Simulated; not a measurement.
# Pd2SnSc, PBE: a self-consistent calculation at fixed positions

Program: an electronic-structure code (development build), plane waves with its own PAW datasets. The cell is a crystal's, with a point defect. It was generated, and needn't be a real material.

## Input

Lengths are in Å, energies in eV and positions fractional. Keys for the starting density, mixing and convergence are left out.

```yaml
crystal:
  lattice:
    - [-0.031514, 3.256168, 3.053425]
    - [3.184377, -0.044748, 3.06666]
    - [3.18523, 3.270255, -0.045601]
  atoms:
    - { symbol: Pd, position: [0.502695, 0.478788, 0.486333] }
    - { symbol: Sn, position: [0.243082, 0.24431, 0.253197] }
    - { symbol: Pd, position: [0.760876, 0.752632, 0.732543] }
    - { symbol: Sc, position: [0.981525, 0.993905, 0.024246] }
kpoints:
  mp_grid: { grid: [5, 5, 5], shift: [0.0, 0.0, 0.5] }
magnetization:
  spin_polarized: false
scf:
  occupations: { method: fermi_dirac }
  lower_state_search: "off"
hamiltonian:
  pseudopotentials: { kind: paw }
  xc: pbe
basis:
  ecutwfc: 420
```

## Result

- Free energy: -22107.8218 eV per cell, -5526.9554 eV per atom (its zero depends on the PAW datasets)
- Energy extrapolated to zero smearing: -22107.7886 eV per cell
- Valence electrons: 61
- k-points at the start of the run: 63
- Spin: not polarised

Electrons near each atom are the smooth valence density's integral over a sphere (radii in Å: Pd 1.40, Sn 1.40, Sc 1.40). The spheres may overlap, only waves up to 11 Å⁻¹ are summed, and the values aren't ionic charges.

| Atom | Electrons |
|---|---|
| Pd 1 | 17.48 |
| Sn 2 | 12.57 |
| Pd 3 | 17.47 |
| Sc 4 | 9.86 |

Long-wave Fourier components of the smooth valence density, as the integral over the cell of the density times exp(-iG·r), in electrons:

| h k l | d, Å | Re | Im |
|---|---|---|---|
| 0 0 1 | 3.704 | -7.70 | 1.49 |
| 0 1 0 | 3.700 | -5.31 | 2.37 |
| 1 0 0 | 3.680 | -4.69 | 4.95 |
| 1 1 1 | 3.632 | -5.91 | -6.54 |
| 1 0 1 | 3.285 | -1.99 | -0.12 |
| 0 1 1 | 3.200 | -2.23 | 0.61 |
| 1 1 0 | 3.082 | -1.99 | 2.75 |
| 1 -1 0 | 2.303 | 28.8 | -1.38 |
| 1 1 2 | 2.281 | 28.1 | 3.23 |
| 0 1 -1 | 2.269 | 28.3 | 0.55 |
| 1 0 -1 | 2.232 | 27.5 | -0.80 |
| 2 1 1 | 2.227 | 27.6 | 2.37 |
| 1 2 1 | 2.209 | 27.0 | 3.61 |
| 1 -1 1 | 1.978 | -3.70 | 2.29 |

This state isn't known to be the ground state.
